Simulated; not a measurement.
# ErS2Rb, r2SCAN: a self-consistent calculation at fixed positions

Program: an electronic-structure code (development build), plane waves with its own PAW datasets. The cell matches entry 4030787 of the Crystallography Open Database, at 0.990 times its volume per atom.

## Input

Lengths are in Å, energies in eV and positions fractional. Keys for the starting density, mixing and convergence are left out.

```yaml
crystal:
  lattice:
    - [4.01282, 0.0, 0.0]
    - [-2.00641, 3.475206, 0.0]
    - [0.0, -2.316801, 7.575788]
  atoms:
    - { symbol: Er, position: [0.5, 0.0, 0.5] }
    - { symbol: S, position: [0.2311, 0.4622, 0.6933] }
    - { symbol: S, position: [0.7689, 0.5378, 0.3067] }
    - { symbol: Rb, position: [0.0, 0.0, 0.0] }
kpoints:
  mp_grid: { grid: [5, 5, 3], shift: [0.0, 0.5, 0.0] }
magnetization:
  spin_polarized: false
scf:
  occupations: { method: methfessel_paxton, width: 0.026 }
hamiltonian:
  pseudopotentials: { kind: paw }
  xc: r2scan
basis:
  ecutwfc: 500
```

## Result

- Free energy: -17193.8119 eV per cell, -4298.4530 eV per atom (its zero depends on the PAW datasets)
- Energy extrapolated to zero smearing: -17193.8117 eV per cell
- Valence electrons: 43
- k-points at the start of the run: 38 (the crystal's symmetry wasn't imposed)
- Spin: not polarised

Electrons near each atom are the smooth valence density's integral over a sphere (radii in Å: Er 1.40, S 1.32, Rb 1.40). The spheres may overlap, only waves up to 11 Å⁻¹ are summed, and the values aren't ionic charges.

| Atom | Electrons |
|---|---|
| Er 1 | 19.90 |
| S 2 | 5.39 |
| S 3 | 5.39 |
| Rb 4 | 7.49 |

Long-wave Fourier components of the smooth valence density, as its integral over the cell times exp(-iG·r), in electrons:

| h k l | d, Å | Re | Im |
|---|---|---|---|
| 0 0 1 | 7.576 | -16.3 | 0.00 |
| 0 0 2 | 3.788 | 16.1 | 0.00 |
| 0 1 -1 | 3.435 | -9.95 | 0.00 |
| 1 0 0 | 3.435 | -9.94 | 0.00 |
| 1 -1 0 | 3.435 | -9.95 | 0.00 |
| 0 1 0 | 3.323 | 13.9 | 0.00 |
| 1 0 -1 | 3.323 | 13.9 | 0.00 |
| 1 -1 1 | 3.323 | 13.9 | 0.00 |
| 0 1 -2 | 2.965 | 23.2 | 0.00 |
| 1 0 1 | 2.965 | 23.2 | 0.00 |
| 1 -1 -1 | 2.965 | 23.2 | 0.00 |
| 0 1 1 | 2.761 | -7.42 | 0.00 |
| 1 0 -2 | 2.761 | -7.42 | 0.00 |
| 1 -1 2 | 2.761 | -7.42 | 0.00 |

This state isn't known to be the ground state.
